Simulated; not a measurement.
# TaF3, Hartree-Fock: a self-consistent calculation at fixed positions

Program: an electronic-structure code (development build), plane waves with its own PAW datasets. The cell matches entry 2311073 of the Crystallography Open Database, at 0.977 times its volume per atom.

## Input

Lengths are in Å, energies in eV and positions fractional. Keys for the starting density, mixing and convergence are left out.

```yaml
crystal:
  lattice:
    - [3.871284, 0.0, 0.0]
    - [0.0, 3.871284, 0.0]
    - [0.0, 0.0, 3.871284]
  atoms:
    - { symbol: Ta, position: [0.0, 0.0, 0.0] }
    - { symbol: F, position: [0.5, 0.0, 0.0] }
    - { symbol: F, position: [0.0, 0.5, 0.0] }
    - { symbol: F, position: [0.0, 0.0, 0.5] }
kpoints:
  mp_grid: { grid: [3, 3, 3], shift: [0, 0, 0] }
magnetization:
  spin_polarized: false
scf:
  occupations: { method: fermi_dirac }
hamiltonian:
  pseudopotentials: { kind: paw }
  xc: hf
basis:
  ecutwfc: 420
```

## Result

The hybrid ran on the mesh above. Its free energy and density were then corrected to a 5×5×5 mesh, by adding the change that a PBE run showed between the two meshes.

- Free energy: -12202.8396 eV per cell, -3050.7099 eV per atom (its zero depends on the PAW datasets)
- Valence electrons: 34
- k-points at the start of the run: 4
- Spin: not polarised

Electrons near each atom are the smooth valence density's integral over a sphere (radii in Å: Ta 1.40, F 0.96). The spheres may overlap, only waves up to 11 Å⁻¹ are summed, and the values aren't ionic charges.

| Atom | Electrons |
|---|---|
| Ta 1 | 12.14 |
| F 2 | 6.98 |
| F 3 | 6.98 |
| F 4 | 6.98 |

Long-wave Fourier components of the smooth valence density, as its integral over the cell times exp(-iG·r), in electrons:

| h k l | d, Å | Re | Im |
|---|---|---|---|
| 0 0 1 | 3.871 | 14.3 | 0.00 |
| 0 1 0 | 3.871 | 14.3 | 0.00 |
| 1 0 0 | 3.871 | 14.3 | 0.00 |
| 0 1 1 | 2.737 | 0.59 | 0.00 |
| 0 1 -1 | 2.737 | 0.59 | 0.00 |
| 1 0 1 | 2.737 | 0.59 | 0.00 |
| 1 0 -1 | 2.737 | 0.59 | 0.00 |
| 1 1 0 | 2.737 | 0.59 | 0.00 |
| 1 -1 0 | 2.737 | 0.59 | 0.00 |
| 1 1 1 | 2.235 | -9.19 | 0.00 |
| 1 1 -1 | 2.235 | -9.19 | 0.00 |
| 1 -1 1 | 2.235 | -9.19 | 0.00 |
| 1 -1 -1 | 2.235 | -9.19 | 0.00 |
| 0 0 2 | 1.936 | 15.0 | 0.00 |

This state isn't known to be the ground state.
